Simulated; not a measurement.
# Mg2Bi2Be, PBE: a self-consistent calculation at fixed positions

Program: an electronic-structure code (development build), plane waves with its own PAW datasets. The cell is a known structure type with other elements put in, then strained and with its atoms displaced. It was generated, and needn't be a real material.

## Input

Lengths are in Å, energies in eV and positions fractional. Keys for the starting density, mixing and convergence are left out.

```yaml
crystal:
  lattice:
    - [2.144216, 3.836229, 0.104517]
    - [-2.173615, 3.853202, 0.051163]
    - [0.08663, 0.145939, 7.063513]
  atoms:
    - { symbol: Mg, position: [0.368943, 0.334241, 0.626453] }
    - { symbol: Mg, position: [0.635596, 0.707257, 0.367052] }
    - { symbol: Bi, position: [0.336079, 0.349289, 0.252929] }
    - { symbol: Bi, position: [0.619685, 0.677373, 0.745996] }
    - { symbol: Be, position: [0.017985, 0.002675, 0.982602] }
kpoints:
  mp_grid: { grid: [5, 5, 3], shift: [0.5, 0.5, 0.5] }
magnetization:
  spin_polarized: false
scf:
  occupations: { method: fermi_dirac, width: 0.0517 }
  lower_state_search: "off"
hamiltonian:
  pseudopotentials: { kind: paw }
  xc: pbe
basis:
  ecutwfc: 420
```

## Result

- Free energy: -28730.4901 eV per cell, -5746.0980 eV per atom (its zero depends on the PAW datasets)
- Energy extrapolated to zero smearing: -28730.4859 eV per cell
- Valence electrons: 52
- k-points at the start of the run: 38
- Spin: not polarised

Electrons near each atom are the smooth valence density's integral over a sphere (radii in Å: Mg 1.40, Bi 1.40, Be 1.31). The spheres may overlap, only waves up to 11 Å⁻¹ are summed, and the values aren't ionic charges.

| Atom | Electrons |
|---|---|
| Mg 1 | 9.30 |
| Mg 2 | 9.27 |
| Bi 3 | 13.15 |
| Bi 4 | 13.16 |
| Be 5 | 1.15 |

Long-wave Fourier components of the smooth valence density, as its integral over the cell times exp(-iG·r), in electrons:

| h k l | d, Å | Re | Im |
|---|---|---|---|
| 0 0 1 | 7.058 | -11.6 | -0.11 |
| 1 1 0 | 3.842 | -12.6 | 0.46 |
| 0 1 0 | 3.777 | -15.3 | 1.63 |
| 1 0 0 | 3.750 | -21.9 | -1.66 |
| 0 0 2 | 3.529 | -18.8 | 0.02 |
| 1 1 1 | 3.434 | 12.3 | 1.69 |
| 1 0 1 | 3.370 | 1.99 | -1.86 |
| 0 1 -1 | 3.333 | 9.96 | -0.51 |
| 0 1 1 | 3.328 | -0.56 | -0.26 |
| 1 1 -1 | 3.318 | -1.99 | -3.32 |
| 1 0 -1 | 3.256 | 12.9 | 1.77 |
| 1 1 2 | 2.654 | 16.6 | -1.03 |
| 1 0 2 | 2.625 | -0.33 | 1.07 |
| 0 1 -2 | 2.581 | 18.5 | -2.74 |

This state isn't known to be the ground state.
